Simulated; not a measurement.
# NiBr2, PBEsol with spin-orbit coupling: a self-consistent calculation at fixed positions

Program: an electronic-structure code (development build), plane waves with its own PAW datasets. The cell matches entry 1010054 of the Crystallography Open Database, at 0.995 times its volume per atom.

## Input

Lengths are in Å, energies in eV and positions fractional. Keys for the starting density, mixing and convergence are left out.

```yaml
crystal:
  lattice:
    - [1.8540651, 1.07044686, 6.08871984]
    - [-1.8540651, 1.07044686, 6.08871984]
    - [0.0, -2.14089371, 6.08871984]
  atoms:
    - { symbol: Ni, position: [0.0, 0.0, 0.0], spin: 2, spin_axis: [0.0, -0.33171, 0.94338] }
    - { symbol: Br, position: [0.255, 0.255, 0.255] }
    - { symbol: Br, position: [0.745, 0.745, 0.745] }
kpoints:
  mp_grid: { grid: [6, 6, 6], shift: [0.0, 0.0, 0.0] }
magnetization:
  noncollinear: true
  spin_orbit: true
scf:
  occupations: { method: fermi_dirac, width: 0.1377 }
hamiltonian:
  pseudopotentials: { kind: paw_fr }
  xc: pbesol
basis:
  ecutwfc: 420
```

## Result

- Free energy: -11279.9060 eV per cell, -3759.9687 eV per atom (its zero depends on the PAW datasets)
- Energy extrapolated to zero smearing: -11279.8845 eV per cell
- Valence electrons: 32
- k-points at the start of the run: 68
- Spin: spinor wavefunctions
- Total spin moment of the cell: about (0.0, -0.1, 1.9) μB

Electrons near each atom are the smooth valence density's integral over a sphere (radii in Å: Ni 1.38, Br 1.40). The spheres may overlap, only waves up to 11 Å⁻¹ are summed, and the values aren't ionic charges. The spin moments are the program's own, under a smooth weight round each atom that overlaps its neighbours', so an atom can show some of a neighbour's spin and they needn't add up to the total.

| Atom | Electrons | Spin moment (x, y, z), μB |
|---|---|---|
| Ni 1 | 17.27 | 0.00, -0.08, 1.32 |
| Br 2 | 6.06 | 0.00, -0.01, 0.20 |
| Br 3 | 6.06 | 0.00, -0.01, 0.20 |

Long-wave Fourier components of the smooth valence density, as its integral over the cell times exp(-iG·r), in electrons:

| h k l | d, Å | Re | Im |
|---|---|---|---|
| 1 1 1 | 6.089 | 17.6 | 0.00 |
| 0 0 1 | 3.163 | 13.6 | 0.00 |
| 0 1 0 | 3.163 | 13.6 | 0.00 |
| 1 0 0 | 3.163 | 13.6 | 0.00 |
| 2 2 2 | 3.044 | 7.94 | 0.00 |
| 1 1 0 | 3.030 | 7.81 | 0.00 |
| 0 1 1 | 3.030 | 7.81 | 0.00 |
| 1 0 1 | 3.030 | 7.81 | 0.00 |
| 1 1 2 | 2.627 | 16.8 | 0.00 |
| 1 2 1 | 2.627 | 16.8 | 0.00 |
| 2 1 1 | 2.627 | 16.8 | 0.00 |
| 2 2 1 | 2.412 | 11.4 | 0.00 |
| 1 2 2 | 2.412 | 11.4 | 0.00 |
| 2 1 2 | 2.412 | 11.4 | 0.00 |

This state isn't known to be the ground state.
